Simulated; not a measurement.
# Zr4P2S2, a composed functional: a self-consistent calculation at fixed positions

Program: an electronic-structure code (development build), plane waves with its own PAW datasets. The cell is a known structure type with other elements put in, then strained and with its atoms displaced. It was generated, and needn't be a real material.

## Input

Lengths are in Å, energies in eV and positions fractional. Keys for the starting density, mixing and convergence are left out.

```yaml
crystal:
  lattice:
    - [1.808654, 3.25495, 0.082681]
    - [-1.829083, 3.266745, 0.016819]
    - [0.234859, 0.204852, 12.671678]
  atoms:
    - { symbol: Zr, position: [0.351756, 0.328662, 0.099226] }
    - { symbol: Zr, position: [0.648924, 0.679901, 0.600905] }
    - { symbol: Zr, position: [0.356977, 0.328526, 0.402673] }
    - { symbol: Zr, position: [0.685726, 0.646372, 0.900385] }
    - { symbol: P, position: [0.998254, 0.001685, 0.003178] }
    - { symbol: P, position: [0.011499, 0.984495, 0.497201] }
    - { symbol: S, position: [0.675834, 0.669946, 0.249077] }
    - { symbol: S, position: [0.326124, 0.317012, 0.745463] }
kpoints:
  mp_grid: { grid: [6, 6, 2], shift: [0.0, 0.5, 0.0] }
magnetization:
  spin_polarized: false
scf:
  occupations: { method: fermi_dirac }
  lower_state_search: "off"
hamiltonian:
  pseudopotentials: { kind: paw }
  xc:
    exchange: { pbe: { weight: 1.0, kappa: 0.532, mu: 0.1417 } }
    correlation: lyp
basis:
  ecutwfc: 420
```

## Result

- Free energy: -19779.7411 eV per cell, -2472.4676 eV per atom (its zero depends on the PAW datasets)
- Energy extrapolated to zero smearing: -19779.6904 eV per cell
- Valence electrons: 70
- k-points at the start of the run: 36
- Spin: not polarised

Electrons near each atom are the smooth valence density's integral over a sphere (radii in Å: Zr 1.40, P 1.39, S 1.32). The spheres may overlap, only waves up to 11 Å⁻¹ are summed, and the values aren't ionic charges.

| Atom | Electrons |
|---|---|
| Zr 1 | 10.26 |
| Zr 2 | 10.19 |
| Zr 3 | 10.26 |
| Zr 4 | 10.18 |
| P 5 | 5.36 |
| P 6 | 5.35 |
| S 7 | 5.34 |
| S 8 | 5.36 |

Long-wave Fourier components of the smooth valence density, as its integral over the cell times exp(-iG·r), in electrons:

| h k l | d, Å | Re | Im |
|---|---|---|---|
| 0 0 1 | 12.661 | -0.16 | 0.05 |
| 0 0 2 | 6.330 | 10.9 | -0.50 |
| 0 0 3 | 4.220 | 0.19 | -0.51 |
| 1 1 0 | 3.260 | -10.8 | 0.44 |
| 0 1 0 | 3.185 | -10.9 | -0.32 |
| 1 1 1 | 3.181 | 8.29 | -1.08 |
| 1 0 0 | 3.166 | -12.3 | 0.75 |
| 0 0 4 | 3.165 | -9.83 | 0.81 |
| 1 1 -1 | 3.133 | -8.55 | 0.63 |
| 1 0 1 | 3.106 | -5.67 | 1.46 |
| 0 1 -1 | 3.101 | 6.49 | -0.40 |
| 0 1 1 | 3.077 | -8.17 | -0.84 |
| 1 0 -1 | 3.037 | 7.87 | 0.13 |
| 1 1 2 | 2.936 | 3.25 | 0.76 |

This state isn't known to be the ground state.
